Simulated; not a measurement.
# Sn4Rh2, HSE06: a self-consistent calculation at fixed positions

Program: an electronic-structure code (development build), plane waves with its own PAW datasets. The cell matches entry 1523795 of the Crystallography Open Database, at 0.989 times its volume per atom.

## Input

Lengths are in Å, energies in eV and positions fractional. Keys for the starting density, mixing and convergence are left out.

```yaml
crystal:
  lattice:
    - [-3.193354, 3.193354, 2.817724]
    - [3.193354, -3.193354, 2.817724]
    - [3.193354, 3.193354, -2.817724]
  atoms:
    - { symbol: Sn, position: [0.6605, 0.1605, 0.821] }
    - { symbol: Sn, position: [0.1605, 0.3395, 0.5] }
    - { symbol: Sn, position: [0.3395, 0.8395, 0.179] }
    - { symbol: Sn, position: [0.8395, 0.6605, 0.5] }
    - { symbol: Rh, position: [0.25, 0.25, 0.0] }
    - { symbol: Rh, position: [0.75, 0.75, 0.0] }
kpoints:
  mp_grid: { grid: [3, 3, 2], shift: [0, 0, 0] }
magnetization:
  spin_polarized: false
scf:
  occupations: { method: fermi_dirac }
hamiltonian:
  pseudopotentials: { kind: paw }
  xc: hse06
basis:
  ecutwfc: 420
```

## Result

The hybrid ran on the mesh above. Its free energy and density were then corrected to a 4×4×4 mesh, by adding the change that a PBE run showed between the two meshes.

- Free energy: -36926.0033 eV per cell, -6154.3339 eV per atom (its zero depends on the PAW datasets)
- Valence electrons: 90
- k-points at the start of the run: 8
- Spin: not polarised

Electrons near each atom are the smooth valence density's integral over a sphere (radii in Å: Sn 1.40, Rh 1.40). The spheres may overlap, only waves up to 11 Å⁻¹ are summed, and the values aren't ionic charges.

| Atom | Electrons |
|---|---|
| Sn 1 | 12.30 |
| Sn 2 | 12.30 |
| Sn 3 | 12.30 |
| Sn 4 | 12.30 |
| Rh 5 | 16.48 |
| Rh 6 | 16.48 |

Long-wave Fourier components of the smooth valence density, as its integral over the cell times exp(-iG·r), in electrons:

| h k l | d, Å | Re | Im |
|---|---|---|---|
| 0 0 1 | 4.516 | 15.4 | 0.00 |
| 1 -1 0 | 4.516 | 15.4 | 0.00 |
| 1 -1 -1 | 3.193 | 7.96 | 0.00 |
| 1 -1 1 | 3.193 | 7.96 | 0.00 |
| 1 1 -1 | 2.818 | 10.4 | 0.00 |
| 2 -1 0 | 2.548 | 21.3 | 0.00 |
| 2 -1 -1 | 2.548 | -21.3 | 0.00 |
| 0 1 1 | 2.548 | 21.3 | 0.00 |
| 0 1 -2 | 2.548 | -21.3 | 0.00 |
| 1 0 1 | 2.548 | -21.3 | 0.00 |
| 1 0 -2 | 2.548 | 21.3 | 0.00 |
| 1 -2 0 | 2.548 | -21.3 | 0.00 |
| 1 -2 1 | 2.548 | 21.3 | 0.00 |
| 0 2 -1 | 2.391 | -24.5 | 0.00 |

This state isn't known to be the ground state.
